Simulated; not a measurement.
# PrB6, PBE: a self-consistent calculation at fixed positions

Program: an electronic-structure code (development build), plane waves with its own PAW datasets. The cell is strained, with displaced atoms. It was generated, and needn't be a real material.

## Input

Lengths are in Å, energies in eV and positions fractional. Keys for the starting density, mixing and convergence are left out.

```yaml
crystal:
  lattice:
    - [4.173921, -0.011295, 0.008366]
    - [-0.011295, 4.169703, -0.002816]
    - [0.008366, -0.002816, 4.193132]
  atoms:
    - { symbol: Pr, position: [0.985333, 0.03058, 0.032658] }
    - { symbol: B, position: [0.501473, 0.516188, 0.177435] }
    - { symbol: B, position: [0.471986, 0.518796, 0.777825] }
    - { symbol: B, position: [0.201748, 0.519547, 0.523278] }
    - { symbol: B, position: [0.786721, 0.488993, 0.485107] }
    - { symbol: B, position: [0.441862, 0.221047, 0.576031] }
    - { symbol: B, position: [0.481598, 0.790574, 0.466522] }
kpoints:
  mp_grid: { grid: [4, 4, 4], shift: [0.0, 0.5, 0.0] }
magnetization:
  spin_polarized: true
scf:
  occupations: { method: gaussian, width: 0.0286 }
hamiltonian:
  pseudopotentials: { kind: paw }
  xc: pbe
basis:
  ecutwfc: 420
```

## Result

- Free energy: -7871.4794 eV per cell, -1124.4971 eV per atom (its zero depends on the PAW datasets)
- Energy extrapolated to zero smearing: -7871.4782 eV per cell
- Valence electrons: 31
- k-points at the start of the run: 32
- Spin: collinear
- Total spin moment of the cell: about 2.2 μB

Electrons near each atom are the smooth valence density's integral over a sphere (radii in Å: Pr 1.40, B 1.15). The spheres may overlap, only waves up to 11 Å⁻¹ are summed, and the values aren't ionic charges. The spin moments are the program's own, from other spheres that don't overlap.

| Atom | Electrons | Spin moment, μB |
|---|---|---|
| Pr 1 | 10.40 | 2.11 |
| B 2 | 3.37 | -0.01 |
| B 3 | 4.00 | 0.00 |
| B 4 | 3.84 | 0.00 |
| B 5 | 3.37 | -0.01 |
| B 6 | 3.57 | 0.00 |
| B 7 | 3.58 | 0.00 |

Long-wave Fourier components of the smooth valence density, as its integral over the cell times exp(-iG·r), in electrons:

| h k l | d, Å | Re | Im |
|---|---|---|---|
| 0 0 1 | 4.193 | 1.28 | -0.84 |
| 1 0 0 | 4.174 | 1.10 | -0.56 |
| 0 1 0 | 4.170 | 0.66 | -1.02 |
| 1 0 1 | 2.964 | 7.17 | -0.49 |
| 0 1 -1 | 2.959 | 6.03 | 0.19 |
| 1 -1 0 | 2.958 | 6.77 | 2.00 |
| 0 1 1 | 2.955 | 7.24 | -2.44 |
| 1 0 -1 | 2.952 | 5.35 | 2.65 |
| 1 1 0 | 2.942 | 6.84 | -0.81 |
| 1 -1 1 | 2.421 | 5.60 | 0.61 |
| 1 -1 -1 | 2.413 | 4.70 | 1.64 |
| 1 1 1 | 2.410 | 4.19 | -1.11 |
| 1 1 -1 | 2.406 | 6.41 | 0.59 |
| 0 0 2 | 2.097 | 3.76 | -1.79 |

This state isn't known to be the ground state. An open f shell has many self-consistent states, and a run often ends in a higher one.
